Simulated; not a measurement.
# BeRu, r2SCAN: a self-consistent calculation at fixed positions

Program: an electronic-structure code (development build), plane waves with its own PAW datasets. The cell is a known structure type with other elements put in, then strained and with its atoms displaced. It was generated, and needn't be a real material.

## Input

Lengths are in Å, energies in eV and positions fractional. Keys for the starting density, mixing and convergence are left out.

```yaml
crystal:
  lattice:
    - [2.65599, 0.057224, -0.005603]
    - [0.057224, 2.642906, -0.081488]
    - [-0.006313, -0.09181, 3.107702]
  atoms:
    - { symbol: Be, position: [0.96034, 0.004407, 0.010011] }
    - { symbol: Ru, position: [0.528849, 0.457308, 0.511018] }
kpoints:
  mp_grid: { grid: [7, 7, 6], shift: [0.5, 0.0, 0.0] }
magnetization:
  spin_polarized: false
scf:
  occupations: { method: gaussian, width: 0.1513 }
  lower_state_search: "off"
hamiltonian:
  pseudopotentials: { kind: paw }
  xc: r2scan
basis:
  ecutwfc: 500
```

## Result

- Free energy: -5984.0193 eV per cell, -2992.0096 eV per atom (its zero depends on the PAW datasets)
- Energy extrapolated to zero smearing: -5984.0087 eV per cell
- Valence electrons: 18
- k-points at the start of the run: 148
- Spin: not polarised

Electrons near each atom are the smooth valence density's integral over a sphere (radii in Å: Be 1.31, Ru 1.40). The spheres may overlap, only waves up to 11 Å⁻¹ are summed, and the values aren't ionic charges.

| Atom | Electrons |
|---|---|
| Be 1 | 2.52 |
| Ru 2 | 15.45 |

Long-wave Fourier components of the smooth valence density, as its integral over the cell times exp(-iG·r), in electrons:

| h k l | d, Å | Re | Im |
|---|---|---|---|
| 0 0 1 | 3.103 | -9.27 | 0.65 |
| 1 0 0 | 2.654 | -8.01 | 1.70 |
| 0 1 0 | 2.638 | -7.74 | -2.29 |
| 0 1 -1 | 2.072 | 5.82 | 2.00 |
| 1 0 -1 | 2.019 | 5.85 | -0.62 |
| 1 0 1 | 2.015 | 5.69 | -1.42 |
| 0 1 1 | 1.953 | 5.37 | 1.06 |
| 1 1 0 | 1.912 | 5.31 | 0.47 |
| 1 -1 0 | 1.832 | 4.37 | -2.10 |
| 1 1 -1 | 1.662 | -4.03 | -0.64 |
| 1 -1 1 | 1.606 | -3.29 | 1.83 |
| 1 1 1 | 1.596 | -3.72 | -0.08 |
| 0 0 2 | 1.552 | 3.27 | -0.46 |
| 1 -1 -1 | 1.550 | -3.23 | 1.22 |

This state isn't known to be the ground state.
